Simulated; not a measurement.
# Cl6SnCs2, PBE: a self-consistent calculation at fixed positions

Program: an electronic-structure code (development build), plane waves with its own PAW datasets. The cell is a known structure type with other elements put in, at an estimated volume. It was generated, and needn't be a real material.

## Input

Lengths are in Å, energies in eV and positions fractional. Keys for the starting density, mixing and convergence are left out.

```yaml
crystal:
  lattice:
    - [0.0, 5.14713, 5.14713]
    - [5.14713, 0.0, 5.14713]
    - [5.14713, 5.14713, 0.0]
  atoms:
    - { symbol: Cl, position: [0.74535, 0.25465, 0.25465] }
    - { symbol: Cl, position: [0.25465, 0.74535, 0.25465] }
    - { symbol: Cl, position: [0.25465, 0.74535, 0.74535] }
    - { symbol: Cl, position: [0.74535, 0.25465, 0.74535] }
    - { symbol: Cl, position: [0.25465, 0.25465, 0.74535] }
    - { symbol: Cl, position: [0.74535, 0.74535, 0.25465] }
    - { symbol: Sn, position: [0.5, 0.5, 0.5] }
    - { symbol: Cs, position: [0.25, 0.25, 0.25] }
    - { symbol: Cs, position: [0.75, 0.75, 0.75] }
kpoints:
  mp_grid: { grid: [3, 3, 3], shift: [0.0, 0.0, 0.0] }
magnetization:
  spin_polarized: false
scf:
  occupations: { method: fermi_dirac }
  lower_state_search: "off"
hamiltonian:
  pseudopotentials: { kind: paw }
  xc: pbe
basis:
  ecutwfc: 420
```

## Result

- Free energy: -23856.2596 eV per cell, -2650.6955 eV per atom (its zero depends on the PAW datasets)
- Energy extrapolated to zero smearing: -23856.2596 eV per cell
- Valence electrons: 74
- k-points at the start of the run: 4
- Spin: not polarised

Electrons near each atom are the smooth valence density's integral over a sphere (radii in Å: Cl 1.28, Sn 1.40, Cs 1.40). The spheres may overlap, only waves up to 11 Å⁻¹ are summed, and the values aren't ionic charges.

| Atom | Electrons |
|---|---|
| Cl 1 | 6.19 |
| Cl 2 | 6.19 |
| Cl 3 | 6.19 |
| Cl 4 | 6.19 |
| Cl 5 | 6.19 |
| Cl 6 | 6.19 |
| Sn 7 | 12.09 |
| Cs 8 | 6.69 |
| Cs 9 | 6.69 |

Long-wave Fourier components of the smooth valence density, as its integral over the cell times exp(-iG·r), in electrons:

| h k l | d, Å | Re | Im |
|---|---|---|---|
| 0 0 1 | 5.943 | -12.7 | 0.00 |
| 0 1 0 | 5.943 | -12.7 | 0.00 |
| 1 0 0 | 5.943 | -12.7 | 0.00 |
| 1 1 1 | 5.943 | -12.7 | 0.00 |
| 0 1 1 | 5.147 | 10.3 | 0.00 |
| 1 0 1 | 5.147 | 10.3 | 0.00 |
| 1 1 0 | 5.147 | 10.3 | 0.00 |
| 0 1 -1 | 3.640 | 8.62 | 0.00 |
| 1 0 -1 | 3.640 | 8.62 | 0.00 |
| 1 1 2 | 3.640 | 8.62 | 0.00 |
| 1 2 1 | 3.640 | 8.62 | 0.00 |
| 1 -1 0 | 3.640 | 8.62 | 0.00 |
| 2 1 1 | 3.640 | 8.62 | 0.00 |
| 0 1 2 | 3.104 | -8.02 | 0.00 |

This state isn't known to be the ground state.
